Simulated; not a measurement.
# Pt4Ho2, a composed functional +U: a self-consistent calculation at fixed positions

Program: an electronic-structure code (development build), plane waves with its own PAW datasets. The cell matches entry 1537883 of the Crystallography Open Database, at 0.994 times its volume per atom.

## Input

Lengths are in Å, energies in eV and positions fractional. Keys for the starting density, mixing and convergence are left out.

```yaml
crystal:
  lattice:
    - [0.0, 3.78588053, 3.78588053]
    - [3.78588053, 0.0, 3.78588053]
    - [3.78588053, 3.78588053, 0.0]
  atoms:
    - { symbol: Pt, position: [0.625, 0.625, 0.625] }
    - { symbol: Pt, position: [0.125, 0.625, 0.625] }
    - { symbol: Pt, position: [0.625, 0.625, 0.125] }
    - { symbol: Pt, position: [0.625, 0.125, 0.625] }
    - { symbol: Ho, position: [0.0, 0.0, 0.0] }
    - { symbol: Ho, position: [0.25, 0.25, 0.25] }
kpoints:
  mp_grid: { grid: [4, 4, 4], shift: [0.0, 0.0, 0.0] }
magnetization:
  spin_polarized: false
scf:
  occupations: { method: gaussian, width: 0.257 }
hamiltonian:
  pseudopotentials: { kind: paw }
  xc: { exchange: b88, correlation: pbe }
  hubbard:
    projectors: all-electron-ortho-atomic
    sites: [{ species: Ho, l: f, u_eff: 6.33 }]
basis:
  ecutwfc: 420
```

## Result

- Free energy: -72951.9645 eV per cell, -12158.6607 eV per atom (its zero depends on the PAW datasets)
- Energy extrapolated to zero smearing: -72951.8283 eV per cell
- Valence electrons: 114
- k-points at the start of the run: 36 (the crystal's symmetry wasn't imposed)
- Spin: not polarised

Electrons near each atom are the smooth valence density's integral over a sphere (radii in Å: Pt 1.40, Ho 1.40). The spheres may overlap, only waves up to 11 Å⁻¹ are summed, and the values aren't ionic charges.

| Atom | Electrons |
|---|---|
| Pt 1 | 17.22 |
| Pt 2 | 17.22 |
| Pt 3 | 17.22 |
| Pt 4 | 17.22 |
| Ho 5 | 18.95 |
| Ho 6 | 18.95 |

Eigenvalues of the Hubbard occupation matrices (for one spin):

- Ho 5 4f: 0.01 0.22 1.00 1.00 1.00 1.00 1.00
- Ho 6 4f: 0.01 0.22 1.00 1.00 1.00 1.00 1.00

Long-wave Fourier components of the smooth valence density, as its integral over the cell times exp(-iG·r), in electrons:

| h k l | d, Å | Re | Im |
|---|---|---|---|
| 0 0 1 | 4.372 | -3.33 | 3.33 |
| 0 1 0 | 4.372 | -3.33 | 3.33 |
| 1 0 0 | 4.372 | -3.33 | 3.33 |
| 1 1 1 | 4.372 | -3.33 | -3.33 |
| 0 1 -1 | 2.677 | 24.8 | 0.00 |
| 1 0 -1 | 2.677 | 24.8 | 0.00 |
| 1 1 2 | 2.677 | 24.7 | 0.00 |
| 1 2 1 | 2.677 | 24.8 | 0.00 |
| 1 -1 0 | 2.677 | 24.7 | 0.00 |
| 2 1 1 | 2.677 | 24.8 | 0.00 |
| 0 1 2 | 2.283 | 22.0 | 22.0 |
| 0 2 1 | 2.283 | 22.0 | 22.0 |
| 1 0 2 | 2.283 | 22.0 | 22.0 |
| 1 1 -1 | 2.283 | 22.0 | -22.0 |

This state isn't known to be the ground state.
